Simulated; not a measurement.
# Na4F4, PBE: a self-consistent calculation at fixed positions

Program: an electronic-structure code (development build), plane waves with its own PAW datasets. The cell is a slab in vacuum. It was generated, and needn't be a real material.

## Input

Lengths are in Å, energies in eV and positions fractional. Keys for the starting density, mixing and convergence are left out.

```yaml
crystal:
  lattice:
    - [3.157518, 0.0, 0.0]
    - [1.503355, 2.820095, 0.0]
    - [0.0, 0.0, 21.055106]
  atoms:
    - { symbol: Na, position: [0.102333, 0.090106, 0.030955] }
    - { symbol: Na, position: [0.409138, 0.357041, 0.148979] }
    - { symbol: Na, position: [0.764389, 0.652304, 0.279182] }
    - { symbol: Na, position: [0.150634, 0.957397, 0.401143] }
    - { symbol: F, position: [0.779767, 0.669213, 0.095711] }
    - { symbol: F, position: [0.036109, 0.04918, 0.224917] }
    - { symbol: F, position: [0.487716, 0.268335, 0.34742] }
    - { symbol: F, position: [0.847811, 0.568444, 0.481323] }
kpoints:
  mp_grid: { grid: [6, 6, 1], shift: [0.0, 0.0, 0.0] }
magnetization:
  spin_polarized: false
scf:
  occupations: { method: fermi_dirac }
  lower_state_search: "off"
hamiltonian:
  pseudopotentials: { kind: paw }
  xc: pbe
basis:
  ecutwfc: 420
```

## Result

- Free energy: -9185.2178 eV per cell, -1148.1522 eV per atom (its zero depends on the PAW datasets)
- Energy extrapolated to zero smearing: -9185.1539 eV per cell
- Valence electrons: 64
- k-points at the start of the run: 20
- Spin: not polarised

Electrons near each atom are the smooth valence density's integral over a sphere (radii in Å: Na 1.40, F 0.96). The spheres may overlap, only waves up to 11 Å⁻¹ are summed, and the values aren't ionic charges.

| Atom | Electrons |
|---|---|
| Na 1 | 8.41 |
| Na 2 | 8.58 |
| Na 3 | 8.64 |
| Na 4 | 8.52 |
| F 5 | 6.75 |
| F 6 | 6.73 |
| F 7 | 6.74 |
| F 8 | 6.47 |

Long-wave Fourier components of the smooth valence density, as its integral over the cell times exp(-iG·r), in electrons:

| h k l | d, Å | Re | Im |
|---|---|---|---|
| 0 0 1 | 21.055 | 0.93 | -40.2 |
| 0 0 2 | 10.528 | 0.42 | -0.78 |
| 0 0 3 | 7.018 | 1.28 | -12.7 |
| 0 0 4 | 5.264 | -0.03 | -3.38 |
| 0 0 5 | 4.211 | -2.00 | -5.93 |
| 0 0 6 | 3.509 | 0.01 | -1.16 |
| 0 0 7 | 3.008 | 0.17 | 0.90 |
| 0 1 0 | 2.820 | 1.07 | -1.64 |
| 0 1 1 | 2.795 | 0.64 | -4.53 |
| 0 1 -1 | 2.795 | 3.88 | -3.98 |
| 1 0 0 | 2.786 | 7.96 | 1.74 |
| 1 0 1 | 2.762 | 2.04 | -3.69 |
| 1 0 -1 | 2.762 | -1.30 | -1.52 |
| 0 1 2 | 2.724 | 0.23 | 6.49 |

This state isn't known to be the ground state.
